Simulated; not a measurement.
# Au4Ca4W4, a composed functional: a self-consistent calculation at fixed positions

Program: an electronic-structure code (development build), plane waves with its own PAW datasets. The cell is a known structure type with other elements put in, then strained and with its atoms displaced. It was generated, and needn't be a real material.

## Input

Lengths are in Å, energies in eV and positions fractional. Keys for the starting density, mixing and convergence are left out.

```yaml
crystal:
  lattice:
    - [6.929278, 0.009998, -0.024246]
    - [0.006252, 4.329378, -0.008837]
    - [-0.027042, -0.015763, 7.722185]
  atoms:
    - { symbol: Au, position: [0.298727, 0.249818, 0.371609] }
    - { symbol: Au, position: [0.219145, 0.752422, 0.906509] }
    - { symbol: Au, position: [0.767551, 0.249936, 0.104247] }
    - { symbol: Au, position: [0.696784, 0.763117, 0.630786] }
    - { symbol: Ca, position: [0.02218, 0.26638, 0.686396] }
    - { symbol: Ca, position: [0.489756, 0.763392, 0.203096] }
    - { symbol: Ca, position: [0.514445, 0.241525, 0.828723] }
    - { symbol: Ca, position: [0.964347, 0.787037, 0.29919] }
    - { symbol: W, position: [0.16013, 0.233281, 0.068886] }
    - { symbol: W, position: [0.342769, 0.720728, 0.547425] }
    - { symbol: W, position: [0.646394, 0.240299, 0.438844] }
    - { symbol: W, position: [0.84575, 0.732755, 0.934818] }
kpoints:
  mp_grid: { grid: [3, 4, 3], shift: [0.0, 0.0, 0.0] }
magnetization:
  spin_polarized: false
scf:
  occupations: { method: fermi_dirac, width: 0.0408 }
  lower_state_search: "off"
hamiltonian:
  pseudopotentials: { kind: paw }
  xc:
    exchange: { pbe: { weight: 1.0, kappa: 1.0, mu: 0.2718 } }
    correlation: pbe
basis:
  ecutwfc: 420
```

## Result

- Free energy: -102142.9715 eV per cell, -8511.9143 eV per atom (its zero depends on the PAW datasets)
- Energy extrapolated to zero smearing: -102142.9440 eV per cell
- Valence electrons: 172
- k-points at the start of the run: 19
- Spin: not polarised

Electrons near each atom are the smooth valence density's integral over a sphere (radii in Å: Au 1.40, Ca 1.40, W 1.40). The spheres may overlap, only waves up to 11 Å⁻¹ are summed, and the values aren't ionic charges.

| Atom | Electrons |
|---|---|
| Au 1 | 18.42 |
| Au 2 | 18.26 |
| Au 3 | 18.26 |
| Au 4 | 18.27 |
| Ca 5 | 8.63 |
| Ca 6 | 8.80 |
| Ca 7 | 8.71 |
| Ca 8 | 8.69 |
| W 9 | 12.57 |
| W 10 | 12.51 |
| W 11 | 12.53 |
| W 12 | 12.54 |

Long-wave Fourier components of the smooth valence density, as its integral over the cell times exp(-iG·r), in electrons:

| h k l | d, Å | Re | Im |
|---|---|---|---|
| 0 0 1 | 7.722 | 4.39 | -3.05 |
| 1 0 0 | 6.929 | -6.59 | 0.30 |
| 1 0 -1 | 5.175 | 26.3 | -1.06 |
| 1 0 1 | 5.139 | 18.9 | 1.93 |
| 0 1 0 | 4.329 | 2.16 | -0.35 |
| 0 0 2 | 3.861 | 14.4 | 1.36 |
| 0 1 -1 | 3.783 | 25.6 | 2.97 |
| 0 1 1 | 3.770 | -24.3 | -2.91 |
| 1 1 0 | 3.676 | -0.47 | 2.85 |
| 1 -1 0 | 3.667 | 0.70 | 0.12 |
| 2 0 0 | 3.465 | -33.9 | -2.16 |
| 1 0 -2 | 3.383 | -27.8 | -1.04 |
| 1 0 2 | 3.363 | 27.3 | -5.54 |
| 1 1 -1 | 3.329 | 10.2 | 1.30 |

This state isn't known to be the ground state.
